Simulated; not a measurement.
# CuCd2P2O8S, PBE +U: a self-consistent calculation at fixed positions

Program: an electronic-structure code (development build), plane waves with its own PAW datasets. The cell is a crystal's, with a point defect. It was generated, and needn't be a real material.

## Input

Lengths are in Å, energies in eV and positions fractional. Keys for the starting density, mixing and convergence are left out.

```yaml
crystal:
  lattice:
    - [4.954182, -0.014358, 0.037695]
    - [1.962045, 5.562764, -0.172371]
    - [0.489702, 1.662308, 6.447296]
  atoms:
    - { symbol: Cu, position: [0.998453, 0.997305, 0.003866], spin: 1.0 }
    - { symbol: Cd, position: [0.309809, 0.277034, 0.30222] }
    - { symbol: Cd, position: [0.711892, 0.726059, 0.689891] }
    - { symbol: P, position: [0.385358, 0.329844, 0.804099] }
    - { symbol: P, position: [0.601642, 0.683599, 0.222902] }
    - { symbol: O, position: [0.79485, 0.400338, 0.341062] }
    - { symbol: O, position: [0.171546, 0.596726, 0.676374] }
    - { symbol: O, position: [0.327725, 0.703101, 0.14178] }
    - { symbol: O, position: [0.65994, 0.299404, 0.847965] }
    - { symbol: O, position: [0.231293, 0.211017, 0.014232] }
    - { symbol: O, position: [0.764715, 0.777055, 0.009472] }
    - { symbol: O, position: [0.392691, 0.133736, 0.646864] }
    - { symbol: O, position: [0.641753, 0.862587, 0.345738] }
    - { symbol: S, position: [0.067779, 0.883266, 0.446824] }
kpoints:
  mp_grid: { grid: [4, 4, 3], shift: [0.0, 0.0, 0.5] }
magnetization:
  spin_polarized: true
scf:
  occupations: { method: fermi_dirac }
hamiltonian:
  pseudopotentials: { kind: paw }
  xc: pbe
  hubbard:
    projectors: all-electron-ortho-atomic
    sites: [{ species: Cu, l: d, u_eff: 4.33 }]
total_charge: -1
basis:
  ecutwfc: 420
```

## Result

- Free energy: -30072.2370 eV per cell, -2148.0169 eV per atom (its zero depends on the PAW datasets)
- Energy extrapolated to zero smearing: -30072.1740 eV per cell
- Valence electrons: 124
- k-points at the start of the run: 26
- Spin: collinear
- Total spin moment of the cell: about -0.4 μB

Electrons near each atom are the smooth valence density's integral over a sphere (radii in Å: Cu 1.40, Cd 1.40, P 1.39, O 0.95, S 1.32). The spheres may overlap, only waves up to 11 Å⁻¹ are summed, and the values aren't ionic charges. The spin moments are the program's own, from other spheres that don't overlap.

| Atom | Electrons | Spin moment, μB |
|---|---|---|
| Cu 1 | 18.75 | 0.00 |
| Cd 2 | 18.64 | 0.00 |
| Cd 3 | 18.73 | 0.00 |
| P 4 | 9.01 | 0.00 |
| P 5 | 9.16 | 0.00 |
| O 6 | 5.71 | -0.01 |
| O 7 | 5.80 | -0.04 |
| O 8 | 5.98 | -0.01 |
| O 9 | 6.09 | 0.00 |
| O 10 | 5.81 | -0.01 |
| O 11 | 5.82 | 0.00 |
| O 12 | 5.72 | 0.00 |
| O 13 | 5.88 | -0.01 |
| S 14 | 5.29 | -0.12 |

Eigenvalues of the Hubbard occupation matrices (spin up; spin down):

- Cu 1 3d: 0.95 0.97 0.99 0.99 1.00; 0.94 0.97 0.99 1.00 1.00

Long-wave Fourier components of the smooth valence density, as its integral over the cell times exp(-iG·r), in electrons:

| h k l | d, Å | Re | Im |
|---|---|---|---|
| 0 0 1 | 6.496 | 8.40 | -3.08 |
| 0 1 0 | 5.438 | 9.61 | 3.63 |
| 0 1 1 | 4.703 | 0.01 | -4.35 |
| 1 0 0 | 4.678 | -1.73 | 0.07 |
| 1 1 0 | 4.291 | -17.4 | 4.88 |
| 1 1 1 | 3.910 | 20.9 | -3.41 |
| 1 0 1 | 3.804 | -2.87 | -0.28 |
| 1 0 -1 | 3.788 | 33.7 | -1.57 |
| 0 1 -1 | 3.785 | 29.5 | -0.62 |
| 1 1 -1 | 3.323 | 23.5 | 0.87 |
| 0 0 2 | 3.248 | -8.03 | -0.64 |
| 0 1 2 | 3.101 | 49.4 | 1.34 |
| 1 -1 0 | 3.090 | 41.7 | -5.42 |
| 1 -1 -1 | 2.931 | 8.55 | 5.55 |

This state isn't known to be the ground state.
